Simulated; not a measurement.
# AgH3, r2SCAN: a self-consistent calculation at fixed positions

Program: an electronic-structure code (development build), plane waves with its own PAW datasets. The system is an isolated atom, molecule or cluster in a periodic box.

## Input

Lengths are in Å, energies in eV and positions fractional. Keys for the starting density, mixing and convergence are left out.

```yaml
crystal:
  lattice:
    - [15.088524, 0.0, 0.0]
    - [0.0, 15.088524, 0.0]
    - [0.0, 0.0, 15.088524]
  atoms:
    - { symbol: Ag, position: [0.5, 0.5, 0.5] }
    - { symbol: H, position: [0.613391205, 0.5, 0.5] }
    - { symbol: H, position: [0.443304397, 0.598199664, 0.5] }
    - { symbol: H, position: [0.443304397, 0.401800336, 0.5] }
kpoints:
  mp_grid: { grid: [1, 1, 1], shift: [0.0, 0.0, 0.0] }
magnetization:
  spin_polarized: false
scf:
  occupations: { method: gaussian, width: 0.0138 }
  lower_state_search: "off"
hamiltonian:
  pseudopotentials: { kind: paw }
  xc: r2scan
basis:
  ecutwfc: 500
```

## Result

- Free energy: -7645.4325 eV per cell, -1911.3581 eV per atom (its zero depends on the PAW datasets)
- Energy extrapolated to zero smearing: -7645.4247 eV per cell
- Valence electrons: 22
- k-points at the start of the run: 1
- Spin: not polarised

Electrons near each atom are the smooth valence density's integral over a sphere (radii in Å: Ag 1.40, H 0.66). The spheres may overlap, only waves up to 11 Å⁻¹ are summed, and the values aren't ionic charges.

| Atom | Electrons |
|---|---|
| Ag 1 | 18.11 |
| H 2 | 0.58 |
| H 3 | 0.58 |
| H 4 | 0.58 |

Long-wave Fourier components of the smooth valence density, as its integral over the cell times exp(-iG·r), in electrons:

| h k l | d, Å | Re | Im |
|---|---|---|---|
| 0 0 1 | 15.088 | -21.6 | 0.00 |
| 0 1 0 | 15.088 | -21.2 | 0.00 |
| 1 0 0 | 15.088 | -21.2 | -0.04 |
| 0 1 1 | 10.669 | 20.8 | 0.00 |
| 0 1 -1 | 10.669 | 20.8 | 0.00 |
| 1 0 1 | 10.669 | 20.8 | 0.04 |
| 1 0 -1 | 10.669 | 20.8 | 0.04 |
| 1 1 0 | 10.669 | 20.4 | -0.08 |
| 1 -1 0 | 10.669 | 20.4 | -0.08 |
| 1 1 1 | 8.711 | -20.1 | 0.08 |
| 1 1 -1 | 8.711 | -20.1 | 0.08 |
| 1 -1 1 | 8.711 | -20.1 | 0.08 |
| 1 -1 -1 | 8.711 | -20.1 | 0.08 |
| 0 0 2 | 7.544 | 20.4 | 0.00 |

This state isn't known to be the ground state.
